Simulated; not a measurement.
# Mg4Te4, a composed functional: a self-consistent calculation at fixed positions

Program: an electronic-structure code (development build), plane waves with its own PAW datasets. The cell is strained, with displaced atoms. It was generated, and needn't be a real material.

## Input

Lengths are in Å, energies in eV and positions fractional. Keys for the starting density, mixing and convergence are left out.

```yaml
crystal:
  lattice:
    - [7.011871, 3.882171, -0.300629]
    - [-2.353116, 3.909581, -0.012818]
    - [-0.233369, -0.158739, 7.227179]
  atoms:
    - { symbol: Mg, position: [0.167556, 0.532923, 0.994478] }
    - { symbol: Mg, position: [0.662973, 0.006789, 0.00876] }
    - { symbol: Mg, position: [0.322278, 0.012093, 0.505824] }
    - { symbol: Mg, position: [0.834571, 0.520563, 0.485043] }
    - { symbol: Te, position: [0.161627, 0.506449, 0.391553] }
    - { symbol: Te, position: [0.642762, 0.969876, 0.384497] }
    - { symbol: Te, position: [0.340204, 0.038068, 0.865041] }
    - { symbol: Te, position: [0.861785, 0.494739, 0.890597] }
kpoints:
  mp_grid: { grid: [1, 3, 2], shift: [0, 0, 0] }
magnetization:
  spin_polarized: false
scf:
  occupations: { method: gaussian, width: 0.0115 }
hamiltonian:
  pseudopotentials: { kind: paw }
  xc:
    exchange: pbe
    correlation: pbe
    exx: { coeff: 0.246, omega: 0.167 }
basis:
  ecutwfc: 420
```

## Result

The hybrid ran on the mesh above. Its free energy and density were then corrected to a 3×4×3 mesh, by adding the change that a PBE run showed between the two meshes.

- Free energy: -35641.0954 eV per cell, -4455.1369 eV per atom (its zero depends on the PAW datasets)
- Valence electrons: 104
- k-points at the start of the run: 4
- Spin: not polarised

Electrons near each atom are the smooth valence density's integral over a sphere (radii in Å: Mg 1.40, Te 1.40). The spheres may overlap, only waves up to 11 Å⁻¹ are summed, and the values aren't ionic charges.

| Atom | Electrons |
|---|---|
| Mg 1 | 8.96 |
| Mg 2 | 8.84 |
| Mg 3 | 9.03 |
| Mg 4 | 8.85 |
| Te 5 | 14.28 |
| Te 6 | 14.27 |
| Te 7 | 14.29 |
| Te 8 | 14.26 |

Long-wave Fourier components of the smooth valence density, as its integral over the cell times exp(-iG·r), in electrons:

| h k l | d, Å | Re | Im |
|---|---|---|---|
| 1 0 0 | 7.992 | 0.60 | -2.66 |
| 0 0 1 | 7.211 | -1.27 | 0.64 |
| 1 0 -1 | 5.570 | -1.46 | 0.62 |
| 1 0 1 | 5.161 | 5.28 | 2.67 |
| 0 1 0 | 4.560 | -0.34 | 1.25 |
| 1 -1 0 | 4.024 | -39.3 | -1.82 |
| 2 0 0 | 3.996 | -30.9 | -0.40 |
| 1 1 0 | 3.900 | -44.7 | 1.86 |
| 0 1 -1 | 3.868 | -4.98 | -4.35 |
| 0 1 1 | 3.841 | 3.10 | -2.06 |
| 2 0 -1 | 3.614 | 29.5 | 4.41 |
| 0 0 2 | 3.606 | 34.4 | 43.6 |
| 1 -1 -1 | 3.563 | -27.5 | -1.48 |
| 1 1 -1 | 3.495 | -18.8 | 3.13 |

This state isn't known to be the ground state.
